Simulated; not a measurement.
# LaO3Mn, PBE with spin-orbit coupling: a self-consistent calculation at fixed positions

Program: an electronic-structure code (development build), plane waves with its own PAW datasets. The cell matches entry 1542145 of the Crystallography Open Database, at 1.004 times its volume per atom.

## Input

Lengths are in Å, energies in eV and positions fractional. Keys for the starting density, mixing and convergence are left out.

```yaml
crystal:
  lattice:
    - [3.885673, 0.0, 0.0]
    - [0.0, 3.885673, 0.0]
    - [0.0, 0.0, 3.885673]
  atoms:
    - { symbol: La, position: [0.0, 0.0, 0.0] }
    - { symbol: O, position: [0.5, 0.5, 0.0] }
    - { symbol: O, position: [0.0, 0.5, 0.5] }
    - { symbol: O, position: [0.5, 0.0, 0.5] }
    - { symbol: Mn, position: [0.5, 0.5, 0.5], spin: 4.5, spin_axis: [1.0, 0.0, 0.0] }
kpoints:
  mp_grid: { grid: [5, 5, 5], shift: [0.5, 0.5, 0.5] }
magnetization:
  noncollinear: true
  spin_orbit: true
scf:
  occupations: { method: fermi_dirac }
hamiltonian:
  pseudopotentials: { kind: paw_fr }
  xc: pbe
basis:
  ecutwfc: 420
```

## Result

- Free energy: -11862.1937 eV per cell, -2372.4387 eV per atom (its zero depends on the PAW datasets)
- Energy extrapolated to zero smearing: -11862.1747 eV per cell
- Valence electrons: 44
- k-points at the start of the run: 18
- Spin: spinor wavefunctions
- Total spin moment of the cell: about (3.7, 0.0, 0.0) μB

Electrons near each atom are the smooth valence density's integral over a sphere (radii in Å: La 1.40, O 0.95, Mn 1.40). The spheres may overlap, only waves up to 11 Å⁻¹ are summed, and the values aren't ionic charges. The spin moments are the program's own, under a smooth weight round each atom that overlaps its neighbours', so an atom can show some of a neighbour's spin and they needn't add up to the total.

| Atom | Electrons | Spin moment (x, y, z), μB |
|---|---|---|
| La 1 | 8.10 | 0.02, 0.00, 0.00 |
| O 2 | 5.72 | 0.38, 0.00, 0.00 |
| O 3 | 5.72 | 0.38, 0.00, 0.00 |
| O 4 | 5.72 | 0.38, 0.00, 0.00 |
| Mn 5 | 15.58 | 3.16, 0.00, 0.00 |

Long-wave Fourier components of the smooth valence density, as its integral over the cell times exp(-iG·r), in electrons:

| h k l | d, Å | Re | Im |
|---|---|---|---|
| 0 0 1 | 3.886 | -11.1 | 0.00 |
| 0 1 0 | 3.886 | -11.1 | 0.00 |
| 1 0 0 | 3.886 | -11.1 | 0.00 |
| 0 1 1 | 2.748 | 8.90 | 0.00 |
| 0 1 -1 | 2.748 | 8.90 | 0.00 |
| 1 0 1 | 2.748 | 8.90 | 0.00 |
| 1 0 -1 | 2.748 | 8.90 | 0.00 |
| 1 1 0 | 2.748 | 8.90 | 0.00 |
| 1 -1 0 | 2.748 | 8.90 | 0.00 |
| 1 1 1 | 2.243 | 4.29 | 0.00 |
| 1 1 -1 | 2.243 | 4.29 | 0.00 |
| 1 -1 1 | 2.243 | 4.29 | 0.00 |
| 1 -1 -1 | 2.243 | 4.29 | 0.00 |
| 0 0 2 | 1.943 | 17.2 | 0.00 |

This state isn't known to be the ground state.
